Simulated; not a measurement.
# LiF, a composed functional: a self-consistent calculation at fixed positions

Program: an electronic-structure code (development build), plane waves with its own PAW datasets. The cell matches entry 1010990 of the Crystallography Open Database, at 1.013 times its volume per atom.

## Input

Lengths are in Å, energies in eV and positions fractional. Keys for the starting density, mixing and convergence are left out.

```yaml
crystal:
  lattice:
    - [0.0, 2.0225396, 2.0225396]
    - [2.0225396, 0.0, 2.0225396]
    - [2.0225396, 2.0225396, 0.0]
  atoms:
    - { symbol: Li, position: [0.0, 0.0, 0.0] }
    - { symbol: F, position: [0.5, 0.5, 0.5] }
kpoints:
  mp_grid: { grid: [8, 8, 8], shift: [0.0, 0.0, 0.0] }
magnetization:
  spin_polarized: false
scf:
  occupations: { method: fermi_dirac, width: 0.0163 }
  lower_state_search: "off"
hamiltonian:
  pseudopotentials: { kind: paw }
  xc: { exchange: { rpw86: 0.62, rpbe: 0.38 }, correlation: pbesol }
basis:
  ecutwfc: 420
```

## Result

- Free energy: -1024.4090 eV per cell, -512.2045 eV per atom (its zero depends on the PAW datasets)
- Energy extrapolated to zero smearing: -1024.4090 eV per cell
- Valence electrons: 10
- k-points at the start of the run: 29
- Spin: not polarised

Electrons near each atom are the smooth valence density's integral over a sphere (radii in Å: Li 1.40, F 0.96). The spheres may overlap, only waves up to 11 Å⁻¹ are summed, and the values aren't ionic charges.

| Atom | Electrons |
|---|---|
| Li 1 | 3.56 |
| F 2 | 6.76 |

Long-wave Fourier components of the smooth valence density, as its integral over the cell times exp(-iG·r), in electrons:

| h k l | d, Å | Re | Im |
|---|---|---|---|
| 0 0 1 | 2.335 | -3.03 | 0.00 |
| 0 1 0 | 2.335 | -3.03 | 0.00 |
| 1 0 0 | 2.335 | -3.03 | 0.00 |
| 1 1 1 | 2.335 | -3.03 | 0.00 |
| 0 1 1 | 2.022 | 5.58 | 0.00 |
| 1 0 1 | 2.022 | 5.58 | 0.00 |
| 1 1 0 | 2.022 | 5.58 | 0.00 |
| 0 1 -1 | 1.430 | 3.60 | 0.00 |
| 1 0 -1 | 1.430 | 3.60 | 0.00 |
| 1 1 2 | 1.430 | 3.60 | 0.00 |
| 1 2 1 | 1.430 | 3.60 | 0.00 |
| 1 -1 0 | 1.430 | 3.60 | 0.00 |
| 2 1 1 | 1.430 | 3.60 | 0.00 |
| 0 1 2 | 1.220 | -0.74 | 0.00 |

This state isn't known to be the ground state.
